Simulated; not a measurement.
# Pd4AsBi7, a composed functional: a self-consistent calculation at fixed positions

Program: an electronic-structure code (development build), plane waves with its own PAW datasets. The cell is a crystal's, with a point defect. It was generated, and needn't be a real material.

## Input

Lengths are in Å, energies in eV and positions fractional. Keys for the starting density, mixing and convergence are left out.

```yaml
crystal:
  lattice:
    - [6.512073, 0.008994, 0.059101]
    - [0.008994, 6.54289, 0.050185]
    - [0.059101, 0.050185, 6.492451]
  atoms:
    - { symbol: Pd, position: [0.960183, 0.998346, 0.991934] }
    - { symbol: Pd, position: [0.521153, 0.989346, 0.517707] }
    - { symbol: Pd, position: [0.529027, 0.498684, 0.960033] }
    - { symbol: Pd, position: [0.08373, 0.504677, 0.495253] }
    - { symbol: As, position: [0.420779, 0.382946, 0.357737] }
    - { symbol: Bi, position: [0.146951, 0.683421, 0.837535] }
    - { symbol: Bi, position: [0.84557, 0.125911, 0.637405] }
    - { symbol: Bi, position: [0.59739, 0.848599, 0.107092] }
    - { symbol: Bi, position: [0.644805, 0.643544, 0.622746] }
    - { symbol: Bi, position: [0.850585, 0.357944, 0.095956] }
    - { symbol: Bi, position: [0.132874, 0.875567, 0.393344] }
    - { symbol: Bi, position: [0.341687, 0.142521, 0.856906] }
kpoints:
  mp_grid: { grid: [3, 3, 3], shift: [0.0, 0.5, 0.0] }
magnetization:
  spin_polarized: false
scf:
  occupations: { method: cold, width: 0.1061 }
  lower_state_search: "off"
hamiltonian:
  pseudopotentials: { kind: paw }
  xc: { exchange: { rpw86: 0.9, rpbe: 0.1 }, correlation: pbesol }
basis:
  ecutwfc: 420
```

## Result

- Free energy: -120421.6126 eV per cell, -10035.1344 eV per atom (its zero depends on the PAW datasets)
- Energy extrapolated to zero smearing: -120421.6128 eV per cell
- Valence electrons: 192
- k-points at the start of the run: 14
- Spin: not polarised

Electrons near each atom are the smooth valence density's integral over a sphere (radii in Å: Pd 1.40, As 1.40, Bi 1.40). The spheres may overlap, only waves up to 11 Å⁻¹ are summed, and the values aren't ionic charges.

| Atom | Electrons |
|---|---|
| Pd 1 | 17.68 |
| Pd 2 | 17.67 |
| Pd 3 | 17.75 |
| Pd 4 | 17.47 |
| As 5 | 13.97 |
| Bi 6 | 13.00 |
| Bi 7 | 13.08 |
| Bi 8 | 13.01 |
| Bi 9 | 13.05 |
| Bi 10 | 12.99 |
| Bi 11 | 12.99 |
| Bi 12 | 12.96 |

Long-wave Fourier components of the smooth valence density, as its integral over the cell times exp(-iG·r), in electrons:

| h k l | d, Å | Re | Im |
|---|---|---|---|
| 0 1 0 | 6.542 | 2.24 | 4.57 |
| 1 0 0 | 6.511 | -8.42 | 2.37 |
| 0 0 1 | 6.491 | -1.28 | 11.9 |
| 0 1 1 | 4.644 | -1.60 | 0.55 |
| 1 0 1 | 4.639 | 1.62 | 13.6 |
| 1 1 0 | 4.621 | 11.7 | 6.62 |
| 1 -1 0 | 4.609 | 3.45 | 5.06 |
| 0 1 -1 | 4.573 | 4.21 | -7.59 |
| 1 0 -1 | 4.556 | 2.12 | 9.68 |
| 1 1 1 | 3.807 | 27.9 | -13.8 |
| 1 -1 1 | 3.762 | 27.6 | -5.20 |
| 1 -1 -1 | 3.755 | 27.6 | -4.59 |
| 1 1 -1 | 3.723 | 27.5 | -14.1 |
| 0 2 0 | 3.271 | 36.5 | 5.30 |

This state isn't known to be the ground state.
